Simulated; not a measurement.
# InYb, PBE: a self-consistent calculation at fixed positions

Program: an electronic-structure code (development build), plane waves with its own PAW datasets. The cell is a known structure type with other elements put in, at an estimated volume. It was generated, and needn't be a real material.

## Input

Lengths are in Å, energies in eV and positions fractional. Keys for the starting density, mixing and convergence are left out.

```yaml
crystal:
  lattice:
    - [3.755462, 0.0, 0.0]
    - [0.0, 3.755462, 0.0]
    - [0.0, 0.0, 3.755462]
  atoms:
    - { symbol: In, position: [0.0, 0.0, 0.0] }
    - { symbol: Yb, position: [0.5, 0.5, 0.5] }
kpoints:
  mp_grid: { grid: [5, 5, 5], shift: [0.5, 0.5, 0.5] }
magnetization:
  spin_polarized: false
scf:
  occupations: { method: cold, width: 0.0177 }
  lower_state_search: "off"
hamiltonian:
  pseudopotentials: { kind: paw }
  xc: pbe
basis:
  ecutwfc: 420
```

## Result

- Free energy: -19393.8552 eV per cell, -9696.9276 eV per atom (its zero depends on the PAW datasets)
- Energy extrapolated to zero smearing: -19393.8548 eV per cell
- Valence electrons: 37
- k-points at the start of the run: 10
- Spin: not polarised

Electrons near each atom are the smooth valence density's integral over a sphere (radii in Å: In 1.40, Yb 1.40). The spheres may overlap, only waves up to 11 Å⁻¹ are summed, and the values aren't ionic charges.

| Atom | Electrons |
|---|---|
| In 1 | 11.53 |
| Yb 2 | 22.05 |

Long-wave Fourier components of the smooth valence density, as its integral over the cell times exp(-iG·r), in electrons:

| h k l | d, Å | Re | Im |
|---|---|---|---|
| 0 0 1 | 3.756 | -9.40 | 0.00 |
| 0 1 0 | 3.756 | -9.40 | 0.00 |
| 1 0 0 | 3.756 | -9.40 | 0.00 |
| 0 1 1 | 2.655 | 21.9 | 0.00 |
| 0 1 -1 | 2.655 | 21.9 | 0.00 |
| 1 0 1 | 2.655 | 21.9 | 0.00 |
| 1 0 -1 | 2.655 | 21.9 | 0.00 |
| 1 1 0 | 2.655 | 21.9 | 0.00 |
| 1 -1 0 | 2.655 | 21.9 | 0.00 |
| 1 1 1 | 2.168 | -7.79 | 0.00 |
| 1 1 -1 | 2.168 | -7.79 | 0.00 |
| 1 -1 1 | 2.168 | -7.79 | 0.00 |
| 1 -1 -1 | 2.168 | -7.79 | 0.00 |
| 0 0 2 | 1.878 | 15.4 | 0.00 |

This state isn't known to be the ground state.
